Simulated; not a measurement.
# Na2SO4F, r2SCAN: a self-consistent calculation at fixed positions

Program: an electronic-structure code (development build), plane waves with its own PAW datasets. The cell is a crystal's, with a point defect. It was generated, and needn't be a real material.

## Input

Lengths are in Å, energies in eV and positions fractional. Keys for the starting density, mixing and convergence are left out.

```yaml
crystal:
  lattice:
    - [4.782494, 0.111749, 0.180109]
    - [-0.038531, 4.966975, -0.03675]
    - [0.026078, -0.195781, 4.80306]
  atoms:
    - { symbol: Na, position: [0.502617, 0.495939, 0.008827] }
    - { symbol: Na, position: [0.002978, 0.495185, 0.499962] }
    - { symbol: S, position: [0.505352, 0.494933, 0.492717] }
    - { symbol: O, position: [0.315232, 0.31699, 0.316472] }
    - { symbol: O, position: [0.670477, 0.675414, 0.327805] }
    - { symbol: O, position: [0.319186, 0.66588, 0.673685] }
    - { symbol: O, position: [0.667155, 0.324221, 0.667883] }
    - { symbol: F, position: [0.997907, 0.012272, 0.012084] }
kpoints:
  mp_grid: { grid: [4, 4, 4], shift: [0.5, 0.5, 0.0] }
magnetization:
  spin_polarized: false
scf:
  occupations: { method: fermi_dirac }
  lower_state_search: "off"
hamiltonian:
  pseudopotentials: { kind: paw }
  xc: r2scan
basis:
  ecutwfc: 500
```

## Result

- Free energy: -6962.0072 eV per cell, -870.2509 eV per atom (its zero depends on the PAW datasets)
- Energy extrapolated to zero smearing: -6961.8619 eV per cell
- Valence electrons: 55
- k-points at the start of the run: 32
- Spin: not polarised

Electrons near each atom are the smooth valence density's integral over a sphere (radii in Å: Na 1.40, S 1.32, O 0.95, F 0.96). The spheres may overlap, only waves up to 11 Å⁻¹ are summed, and the values aren't ionic charges.

| Atom | Electrons |
|---|---|
| Na 1 | 9.48 |
| Na 2 | 9.55 |
| S 3 | 10.52 |
| O 4 | 5.92 |
| O 5 | 6.03 |
| O 6 | 6.02 |
| O 7 | 6.02 |
| F 8 | 6.46 |

Long-wave Fourier components of the smooth valence density, as its integral over the cell times exp(-iG·r), in electrons:

| h k l | d, Å | Re | Im |
|---|---|---|---|
| 0 1 0 | 4.961 | -22.9 | -1.35 |
| 0 0 1 | 4.797 | -7.47 | -1.31 |
| 1 0 0 | 4.782 | -7.24 | -0.25 |
| 0 1 -1 | 3.536 | 13.1 | -0.12 |
| 1 1 0 | 3.473 | 12.4 | -0.09 |
| 1 0 1 | 3.462 | -1.50 | -0.04 |
| 1 -1 0 | 3.413 | 12.8 | 0.53 |
| 0 1 1 | 3.367 | 12.3 | -0.59 |
| 1 0 -1 | 3.317 | -1.56 | 0.01 |
| 1 -1 1 | 2.870 | 15.0 | -13.0 |
| 1 1 -1 | 2.817 | 15.3 | -11.7 |
| 1 1 1 | 2.809 | 13.6 | 11.5 |
| 1 -1 -1 | 2.700 | 14.4 | 12.6 |
| 0 2 0 | 2.480 | 9.64 | -0.47 |

This state isn't known to be the ground state.
